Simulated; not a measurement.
# BaTiO3, PBE: a self-consistent calculation at fixed positions

Program: an electronic-structure code (development build), plane waves with its own PAW datasets. The cell is a known structure type with other elements put in, at an estimated volume. It was generated, and needn't be a real material.

## Input

Lengths are in Å, energies in eV and positions fractional. Keys for the starting density, mixing and convergence are left out.

```yaml
crystal:
  lattice:
    - [3.968704, 0.0, 0.0]
    - [0.0, 3.968704, 0.0]
    - [0.0, 0.0, 3.968704]
  atoms:
    - { symbol: Ba, position: [0.0, 0.0, 0.0] }
    - { symbol: Ti, position: [0.5, 0.5, 0.5] }
    - { symbol: O, position: [0.0, 0.5, 0.5] }
    - { symbol: O, position: [0.5, 0.0, 0.5] }
    - { symbol: O, position: [0.5, 0.5, 0.0] }
kpoints:
  mp_grid: { grid: [5, 5, 5], shift: [0.0, 0.0, 0.0] }
magnetization:
  spin_polarized: false
scf:
  occupations: { method: fermi_dirac }
  lower_state_search: "off"
hamiltonian:
  pseudopotentials: { kind: paw }
  xc: pbe
basis:
  ecutwfc: 420
```

## Result

- Free energy: -10159.5148 eV per cell, -2031.9030 eV per atom (its zero depends on the PAW datasets)
- Energy extrapolated to zero smearing: -10159.5147 eV per cell
- Valence electrons: 40
- k-points at the start of the run: 10
- Spin: not polarised

Electrons near each atom are the smooth valence density's integral over a sphere (radii in Å: Ba 1.40, Ti 1.40, O 0.95). The spheres may overlap, only waves up to 11 Å⁻¹ are summed, and the values aren't ionic charges.

| Atom | Electrons |
|---|---|
| Ba 1 | 7.47 |
| Ti 2 | 11.82 |
| O 3 | 5.72 |
| O 4 | 5.72 |
| O 5 | 5.72 |

Long-wave Fourier components of the smooth valence density, as its integral over the cell times exp(-iG·r), in electrons:

| h k l | d, Å | Re | Im |
|---|---|---|---|
| 0 0 1 | 3.969 | -8.51 | 0.00 |
| 0 1 0 | 3.969 | -8.51 | 0.00 |
| 1 0 0 | 3.969 | -8.51 | 0.00 |
| 0 1 1 | 2.806 | 5.47 | 0.00 |
| 0 1 -1 | 2.806 | 5.47 | 0.00 |
| 1 0 1 | 2.806 | 5.47 | 0.00 |
| 1 0 -1 | 2.806 | 5.47 | 0.00 |
| 1 1 0 | 2.806 | 5.47 | 0.00 |
| 1 -1 0 | 2.806 | 5.47 | 0.00 |
| 1 1 1 | 2.291 | 6.95 | 0.00 |
| 1 1 -1 | 2.291 | 6.95 | 0.00 |
| 1 -1 1 | 2.291 | 6.95 | 0.00 |
| 1 -1 -1 | 2.291 | 6.95 | 0.00 |
| 0 0 2 | 1.984 | 14.6 | 0.00 |

This state isn't known to be the ground state.
